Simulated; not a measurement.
# ErTe, PBE: a self-consistent calculation at fixed positions

Program: an electronic-structure code (development build), plane waves with its own PAW datasets. The cell is a crystal's, with a point defect. It was generated, and needn't be a real material.

## Input

Lengths are in Å, energies in eV and positions fractional. Keys for the starting density, mixing and convergence are left out.

```yaml
crystal:
  lattice:
    - [0.055666, 2.930827, 3.07557]
    - [3.040848, 0.078954, 3.052283]
    - [3.078663, 2.945354, 0.041139]
  atoms:
    - { symbol: Er, position: [0.010246, 0.975824, 0.015256] }
    - { symbol: Te, position: [0.47289, 0.522637, 0.453948] }
kpoints:
  mp_grid: { grid: [5, 5, 5], shift: [0.0, 0.5, 0.0] }
magnetization:
  spin_polarized: false
scf:
  occupations: { method: fermi_dirac }
  lower_state_search: "off"
hamiltonian:
  pseudopotentials: { kind: paw }
  xc: pbe
basis:
  ecutwfc: 420
```

## Result

- Free energy: -19068.5513 eV per cell, -9534.2757 eV per atom (its zero depends on the PAW datasets)
- Energy extrapolated to zero smearing: -19068.2843 eV per cell
- Valence electrons: 38
- k-points at the start of the run: 63
- Spin: not polarised

Electrons near each atom are the smooth valence density's integral over a sphere (radii in Å: Er 1.40, Te 1.40). The spheres may overlap, only waves up to 11 Å⁻¹ are summed, and the values aren't ionic charges.

| Atom | Electrons |
|---|---|
| Er 1 | 20.18 |
| Te 2 | 14.41 |

Long-wave Fourier components of the smooth valence density, as its integral over the cell times exp(-iG·r), in electrons:

| h k l | d, Å | Re | Im |
|---|---|---|---|
| 1 1 1 | 3.520 | 5.80 | -3.51 |
| 0 0 1 | 3.456 | 5.63 | -4.57 |
| 1 0 0 | 3.433 | 5.38 | -2.82 |
| 0 1 0 | 3.396 | 5.18 | 3.88 |
| 1 1 0 | 3.043 | 24.2 | 1.56 |
| 0 1 1 | 3.031 | 24.1 | 2.22 |
| 1 0 1 | 2.897 | 22.2 | 1.78 |
| 1 2 1 | 2.153 | 17.5 | 2.75 |
| 1 0 -1 | 2.142 | 17.6 | -0.43 |
| 1 1 2 | 2.128 | 16.3 | 2.54 |
| 2 1 1 | 2.121 | 16.6 | 2.22 |
| 0 1 -1 | 2.076 | 16.1 | 0.01 |
| 1 -1 0 | 2.062 | 16.3 | -0.38 |
| 2 2 1 | 1.845 | 4.35 | -1.08 |

This state isn't known to be the ground state.
